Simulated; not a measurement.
# Bi2O9CdAu2, r2SCAN: a self-consistent calculation at fixed positions

Program: an electronic-structure code (development build), plane waves with its own PAW datasets. The cell is a known structure type with other elements put in, then strained and with its atoms displaced. It was generated, and needn't be a real material.

## Input

Lengths are in Å, energies in eV and positions fractional. Keys for the starting density, mixing and convergence are left out.

```yaml
crystal:
  lattice:
    - [-2.696219, 2.577865, 0.037485]
    - [2.766996, 0.244538, 12.868853]
    - [2.796351, 2.677797, 0.046395]
  atoms:
    - { symbol: Bi, position: [0.214941, 0.405194, 0.797902] }
    - { symbol: Bi, position: [0.784313, 0.59483, 0.198488] }
    - { symbol: O, position: [0.248311, 0.497753, 0.247433] }
    - { symbol: O, position: [0.503699, 0.00119, 0.50473] }
    - { symbol: Cd, position: [0.991357, 0.992493, 0.007911] }
    - { symbol: O, position: [0.09093, 0.172153, 0.422435] }
    - { symbol: O, position: [0.415956, 0.827243, 0.084098] }
    - { symbol: Au, position: [0.410299, 0.826686, 0.581951] }
    - { symbol: Au, position: [0.589341, 0.176209, 0.410935] }
    - { symbol: O, position: [0.347597, 0.646419, 0.682998] }
    - { symbol: O, position: [0.673409, 0.350311, 0.318465] }
    - { symbol: O, position: [0.915009, 0.820891, 0.580583] }
    - { symbol: O, position: [0.592475, 0.176574, 0.912635] }
    - { symbol: O, position: [0.756756, 0.496248, 0.753259] }
kpoints:
  mp_grid: { grid: [5, 2, 5], shift: [0.5, 0.0, 0.5] }
magnetization:
  spin_polarized: false
scf:
  occupations: { method: fermi_dirac }
  lower_state_search: "off"
hamiltonian:
  pseudopotentials: { kind: paw }
  xc: r2scan
basis:
  ecutwfc: 500
```

## Result

- Free energy: -64513.2495 eV per cell, -4608.0892 eV per atom (its zero depends on the PAW datasets)
- Energy extrapolated to zero smearing: -64513.0712 eV per cell
- Valence electrons: 142
- k-points at the start of the run: 26
- Spin: not polarised

Electrons near each atom are the smooth valence density's integral over a sphere (radii in Å: Bi 1.40, O 0.95, Cd 1.40, Au 1.40). The spheres may overlap, only waves up to 11 Å⁻¹ are summed, and the values aren't ionic charges.

| Atom | Electrons |
|---|---|
| Bi 1 | 12.66 |
| Bi 2 | 12.60 |
| O 3 | 5.74 |
| O 4 | 5.50 |
| Cd 5 | 18.27 |
| O 6 | 5.80 |
| O 7 | 5.72 |
| Au 8 | 18.59 |
| Au 9 | 18.58 |
| O 10 | 5.46 |
| O 11 | 5.46 |
| O 12 | 5.80 |
| O 13 | 5.71 |
| O 14 | 5.75 |

Long-wave Fourier components of the smooth valence density, as its integral over the cell times exp(-iG·r), in electrons:

| h k l | d, Å | Re | Im |
|---|---|---|---|
| 0 1 0 | 12.860 | 10.2 | 0.48 |
| 0 2 0 | 6.430 | 7.94 | 2.19 |
| 0 3 0 | 4.287 | -24.1 | 2.32 |
| 0 1 1 | 3.838 | -12.0 | -0.27 |
| 0 0 1 | 3.810 | -11.3 | -0.84 |
| 1 0 0 | 3.698 | -13.3 | 1.30 |
| 1 -1 0 | 3.677 | -9.93 | 0.06 |
| 0 2 1 | 3.558 | 8.33 | 0.93 |
| 0 1 -1 | 3.493 | 6.04 | 1.56 |
| 1 1 0 | 3.443 | 8.23 | 0.99 |
| 1 -2 0 | 3.392 | 6.06 | -1.27 |
| 0 4 0 | 3.215 | -5.64 | 3.04 |
| 0 3 1 | 3.128 | 40.9 | 2.12 |
| 0 2 -1 | 3.055 | 39.3 | 1.41 |

This state isn't known to be the ground state.
